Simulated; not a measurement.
# MgPbF6Co2Cl2Ga2, PBE: a self-consistent calculation at fixed positions

Program: an electronic-structure code (development build), plane waves with its own PAW datasets. The cell is a stack of two films. It was generated, and needn't be a real material.

## Input

Lengths are in Å, energies in eV and positions fractional. Keys for the starting density, mixing and convergence are left out.

```yaml
crystal:
  lattice:
    - [5.515494, -0.038102, 0.072648]
    - [1.318408, -8.572403, 0.03989]
    - [0.079648, -0.016443, 5.953124]
  atoms:
    - { symbol: Mg, position: [0.683509, 0.283663, 0.070299] }
    - { symbol: Pb, position: [0.063439, 0.556505, 0.284149] }
    - { symbol: F, position: [0.354071, 0.35116, 0.239414] }
    - { symbol: F, position: [0.345793, 0.994957, 0.24796] }
    - { symbol: F, position: [0.325164, 0.687135, 0.268393] }
    - { symbol: F, position: [0.775999, 0.765634, 0.335032] }
    - { symbol: F, position: [0.787989, 0.121111, 0.310476] }
    - { symbol: F, position: [0.794437, 0.433351, 0.29005] }
    - { symbol: Co, position: [0.228228, 0.31104, 0.592732], spin: 3.0 }
    - { symbol: Co, position: [0.731355, 0.114564, 0.580196], spin: 3.0 }
    - { symbol: Cl, position: [0.453009, 0.515547, 0.795037] }
    - { symbol: Cl, position: [0.947112, 0.909498, 0.80139] }
    - { symbol: Ga, position: [0.459173, 0.132944, 0.799357] }
    - { symbol: Ga, position: [0.951002, 0.294996, 0.801536] }
kpoints:
  mp_grid: { grid: [4, 2, 3], shift: [0.0, 0.5, 0.5] }
magnetization:
  spin_polarized: true
scf:
  occupations: { method: fermi_dirac }
hamiltonian:
  pseudopotentials: { kind: paw }
  xc: pbe
basis:
  ecutwfc: 420
```

## Result

- Free energy: -38649.6133 eV per cell, -2760.6867 eV per atom (its zero depends on the PAW datasets)
- Energy extrapolated to zero smearing: -38649.4844 eV per cell
- Valence electrons: 140
- k-points at the start of the run: 12
- Spin: collinear
- Total spin moment of the cell: about 3.1 μB

Electrons near each atom are the smooth valence density's integral over a sphere (radii in Å: Mg 1.40, Pb 1.40, F 0.96, Co 1.39, Cl 1.28, Ga 1.40). The spheres may overlap, only waves up to 11 Å⁻¹ are summed, and the values aren't ionic charges. The spin moments are the program's own, from other spheres that don't overlap.

| Atom | Electrons | Spin moment, μB |
|---|---|---|
| Mg 1 | 9.50 | 0.00 |
| Pb 2 | 12.17 | 0.00 |
| F 3 | 6.71 | 0.00 |
| F 4 | 6.48 | 0.15 |
| F 5 | 6.63 | 0.00 |
| F 6 | 6.57 | 0.00 |
| F 7 | 6.82 | 0.09 |
| F 8 | 6.75 | -0.01 |
| Co 9 | 16.75 | 1.18 |
| Co 10 | 17.72 | 1.40 |
| Cl 11 | 6.11 | 0.04 |
| Cl 12 | 6.07 | 0.11 |
| Ga 13 | 12.46 | -0.01 |
| Ga 14 | 12.55 | -0.02 |

Long-wave Fourier components of the smooth valence density, as its integral over the cell times exp(-iG·r), in electrons:

| h k l | d, Å | Re | Im |
|---|---|---|---|
| 0 1 0 | 8.563 | -4.13 | -46.5 |
| 0 0 1 | 5.952 | -18.1 | -3.87 |
| 1 0 0 | 5.444 | 0.31 | 6.96 |
| 1 1 0 | 4.965 | -4.46 | 24.0 |
| 0 1 1 | 4.899 | 23.3 | 21.5 |
| 0 1 -1 | 4.875 | -30.9 | -11.2 |
| 1 -1 0 | 4.296 | -17.8 | 12.5 |
| 0 2 0 | 4.282 | -13.2 | -6.71 |
| 1 0 1 | 4.069 | -5.31 | -0.34 |
| 1 0 -1 | 3.967 | -6.92 | 1.40 |
| 1 1 1 | 3.862 | 10.6 | -15.6 |
| 1 1 -1 | 3.764 | 14.4 | -10.1 |
| 1 2 0 | 3.659 | 11.3 | 12.0 |
| 1 -1 1 | 3.513 | -15.6 | -5.00 |

This state isn't known to be the ground state.
